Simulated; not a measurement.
# Pt4In2Sr4, r2SCAN: a self-consistent calculation at fixed positions

Program: an electronic-structure code (development build), plane waves with its own PAW datasets. The cell is a known structure type with other elements put in, at an estimated volume, with no exact symmetry. It was generated, and needn't be a real material.

## Input

Lengths are in Å, energies in eV and positions fractional. Keys for the starting density, mixing and convergence are left out.

```yaml
crystal:
  lattice:
    - [4.88544918, 2.91625413, -0.0808942]
    - [4.94454307, -3.01755339, 0.12226082]
    - [1.7784915, 0.25553199, -7.84713598]
  atoms:
    - { symbol: Pt, position: [0.28227, 0.997043, 0.976949] }
    - { symbol: Pt, position: [0.980832, 0.658881, 0.497394] }
    - { symbol: Pt, position: [0.709421, 0.96343, 0.017532] }
    - { symbol: Pt, position: [0.108353, 0.262281, 0.457533] }
    - { symbol: In, position: [0.081462, 0.854926, 0.751803] }
    - { symbol: In, position: [0.857054, 0.098957, 0.283536] }
    - { symbol: Sr, position: [0.468703, 0.246506, 0.60344] }
    - { symbol: Sr, position: [0.823495, 0.480975, 0.854597] }
    - { symbol: Sr, position: [0.531214, 0.75684, 0.343641] }
    - { symbol: Sr, position: [0.184901, 0.466936, 0.143493] }
kpoints:
  mp_grid: { grid: [4, 4, 3], shift: [0.5, 0.0, 0.0] }
magnetization:
  spin_polarized: false
scf:
  occupations: { method: fermi_dirac }
  lower_state_search: "off"
hamiltonian:
  pseudopotentials: { kind: paw }
  xc: r2scan
basis:
  ecutwfc: 500
```

## Result

- Free energy: -75594.2539 eV per cell, -7559.4254 eV per atom (its zero depends on the PAW datasets)
- Energy extrapolated to zero smearing: -75594.1797 eV per cell
- Valence electrons: 138
- k-points at the start of the run: 24
- Spin: not polarised

Electrons near each atom are the smooth valence density's integral over a sphere (radii in Å: Pt 1.40, In 1.40, Sr 1.40). The spheres may overlap, only waves up to 11 Å⁻¹ are summed, and the values aren't ionic charges.

| Atom | Electrons |
|---|---|
| Pt 1 | 17.13 |
| Pt 2 | 17.68 |
| Pt 3 | 17.22 |
| Pt 4 | 17.74 |
| In 5 | 11.66 |
| In 6 | 11.67 |
| Sr 7 | 8.30 |
| Sr 8 | 8.15 |
| Sr 9 | 8.22 |
| Sr 10 | 8.25 |

Long-wave Fourier components of the smooth valence density, as its integral over the cell times exp(-iG·r), in electrons:

| h k l | d, Å | Re | Im |
|---|---|---|---|
| 0 0 1 | 7.841 | -3.06 | -5.76 |
| 0 1 0 | 5.120 | 21.8 | 1.19 |
| 1 0 0 | 4.962 | 27.2 | -4.94 |
| 1 1 0 | 4.796 | -19.5 | 5.19 |
| 1 0 1 | 4.559 | -14.2 | 6.59 |
| 1 1 1 | 4.558 | 5.36 | -0.35 |
| 0 1 1 | 4.403 | 18.9 | 5.63 |
| 0 1 -1 | 4.179 | 33.6 | 7.67 |
| 0 0 2 | 3.920 | 29.3 | 11.9 |
| 1 0 -1 | 3.903 | -24.9 | 3.90 |
| 1 1 -1 | 3.744 | 5.68 | -8.52 |
| 1 1 2 | 3.423 | -8.54 | -0.11 |
| 1 0 2 | 3.369 | -1.69 | 0.17 |
| 0 1 2 | 3.202 | 4.65 | 0.65 |

This state isn't known to be the ground state.
